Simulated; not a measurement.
# Cs4As6, r2SCAN: a self-consistent calculation at fixed positions

Program: an electronic-structure code (development build), plane waves with its own PAW datasets. The cell is a known structure type with other elements put in, at an estimated volume. It was generated, and needn't be a real material.

## Input

Lengths are in Å, energies in eV and positions fractional. Keys for the starting density, mixing and convergence are left out.

```yaml
crystal:
  lattice:
    - [-5.119173, 0.0, 4.845041]
    - [5.119173, 0.0, 4.845041]
    - [0.0, 7.699807, 4.845041]
  atoms:
    - { symbol: Cs, position: [0.75, 0.25, 0.5] }
    - { symbol: Cs, position: [0.25, 0.75, 0.5] }
    - { symbol: As, position: [0.1246, 0.1246, 0.1424] }
    - { symbol: As, position: [0.267, 0.267, 0.8576] }
    - { symbol: As, position: [0.8754, 0.8754, 0.8576] }
    - { symbol: As, position: [0.733, 0.733, 0.1424] }
    - { symbol: As, position: [0.8565, 0.8565, 0.287] }
    - { symbol: As, position: [0.1435, 0.1435, 0.713] }
    - { symbol: Cs, position: [0.71227, 0.28773, 0.0] }
    - { symbol: Cs, position: [0.28773, 0.71227, 0.0] }
kpoints:
  mp_grid: { grid: [3, 3, 3], shift: [0.5, 0.5, 0.0] }
magnetization:
  spin_polarized: false
scf:
  occupations: { method: fermi_dirac }
  lower_state_search: "off"
hamiltonian:
  pseudopotentials: { kind: paw }
  xc: r2scan
basis:
  ecutwfc: 500
```

## Result

- Free energy: -51935.6540 eV per cell, -5193.5654 eV per atom (its zero depends on the PAW datasets)
- Energy extrapolated to zero smearing: -51935.6530 eV per cell
- Valence electrons: 126
- k-points at the start of the run: 8
- Spin: not polarised

Electrons near each atom are the smooth valence density's integral over a sphere (radii in Å: Cs 1.40, As 1.40). The spheres may overlap, only waves up to 11 Å⁻¹ are summed, and the values aren't ionic charges.

| Atom | Electrons |
|---|---|
| Cs 1 | 6.68 |
| Cs 2 | 6.68 |
| As 3 | 14.46 |
| As 4 | 14.46 |
| As 5 | 14.46 |
| As 6 | 14.46 |
| As 7 | 14.45 |
| As 8 | 14.45 |
| Cs 9 | 6.71 |
| Cs 10 | 6.71 |

Long-wave Fourier components of the smooth valence density, as its integral over the cell times exp(-iG·r), in electrons:

| h k l | d, Å | Re | Im |
|---|---|---|---|
| 0 0 1 | 7.700 | 28.7 | 0.00 |
| 0 1 0 | 6.401 | 30.1 | 0.00 |
| 0 1 1 | 6.401 | 30.1 | 0.00 |
| 1 0 0 | 6.401 | 30.1 | 0.00 |
| 1 0 1 | 6.401 | 30.1 | 0.00 |
| 1 -1 0 | 5.119 | 55.1 | 0.00 |
| 1 1 1 | 4.845 | -14.3 | 0.00 |
| 1 -1 -1 | 4.263 | 25.6 | 0.00 |
| 1 -1 1 | 4.263 | 25.6 | 0.00 |
| 1 0 -1 | 4.147 | -20.5 | 0.00 |
| 0 1 2 | 4.147 | -20.5 | 0.00 |
| 0 1 -1 | 4.147 | -20.5 | 0.00 |
| 1 0 2 | 4.147 | -20.5 | 0.00 |
| 1 1 0 | 4.101 | -9.88 | 0.00 |

This state isn't known to be the ground state.
